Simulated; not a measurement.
# HoS2Na, PBE +U: a self-consistent calculation at fixed positions

Program: an electronic-structure code (development build), plane waves with its own PAW datasets. The cell is strained, with displaced atoms. It was generated, and needn't be a real material.

## Input

Lengths are in Å, energies in eV and positions fractional. Keys for the starting density, mixing and convergence are left out.

```yaml
crystal:
  lattice:
    - [1.979891, 3.422387, -0.029229]
    - [-1.98938, 3.427866, -0.027465]
    - [0.000212, -2.338148, 6.699687]
  atoms:
    - { symbol: Ho, position: [0.977346, 0.995582, 0.950107] }
    - { symbol: S, position: [0.242965, 0.188916, 0.751539] }
    - { symbol: S, position: [0.718665, 0.722061, 0.194386] }
    - { symbol: Na, position: [0.51947, 0.573607, 0.504491] }
kpoints:
  mp_grid: { grid: [5, 5, 3], shift: [0.0, 0.0, 0.0] }
magnetization:
  spin_polarized: true
scf:
  occupations: { method: gaussian, width: 0.0266 }
hamiltonian:
  pseudopotentials: { kind: paw }
  xc: pbe
  hubbard:
    projectors: all-electron-ortho-atomic
    sites: [{ species: Ho, l: f, u_eff: 6.96 }]
basis:
  ecutwfc: 420
```

## Result

- Free energy: -14615.9060 eV per cell, -3653.9765 eV per atom (its zero depends on the PAW datasets)
- Energy extrapolated to zero smearing: -14615.9060 eV per cell
- Valence electrons: 42
- k-points at the start of the run: 38
- Spin: collinear
- Total spin moment of the cell: about 4.0 μB

Electrons near each atom are the smooth valence density's integral over a sphere (radii in Å: Ho 1.40, S 1.32, Na 1.40). The spheres may overlap, only waves up to 11 Å⁻¹ are summed, and the values aren't ionic charges. The spin moments are the program's own, from other spheres that don't overlap.

| Atom | Electrons | Spin moment, μB |
|---|---|---|
| Ho 1 | 18.82 | 3.97 |
| S 2 | 5.55 | -0.01 |
| S 3 | 5.35 | -0.02 |
| Na 4 | 8.33 | 0.00 |

Eigenvalues of the Hubbard occupation matrices (spin up; spin down):

- Ho 1 4f: 1.00 1.00 1.00 1.00 1.00 1.00 1.00; 0.00 0.01 0.01 0.02 1.00 1.00 1.00

Long-wave Fourier components of the smooth valence density, as the integral over the cell of the density times exp(-iG·r), in electrons:

| h k l | d, Å | Re | Im |
|---|---|---|---|
| 0 0 1 | 6.680 | 11.4 | 6.21 |
| 1 1 -1 | 3.385 | 7.03 | 1.33 |
| 0 1 0 | 3.385 | 8.87 | 3.67 |
| 1 0 0 | 3.376 | 6.85 | 2.81 |
| 0 0 2 | 3.340 | 12.9 | 6.04 |
| 0 1 -1 | 3.260 | 13.9 | -7.57 |
| 1 0 -1 | 3.254 | 14.6 | -2.75 |
| 1 1 0 | 3.224 | 13.9 | -3.84 |
| 1 1 -2 | 2.849 | 21.7 | -8.67 |
| 0 1 1 | 2.825 | 22.1 | 3.38 |
| 1 0 1 | 2.818 | 22.3 | 6.00 |
| 0 1 -2 | 2.619 | 2.37 | -4.23 |
| 1 0 -2 | 2.618 | 3.31 | -4.95 |
| 1 1 1 | 2.583 | 5.01 | 8.78 |

This state isn't known to be the ground state. An open f shell has many self-consistent states, and a run often ends in a higher one.
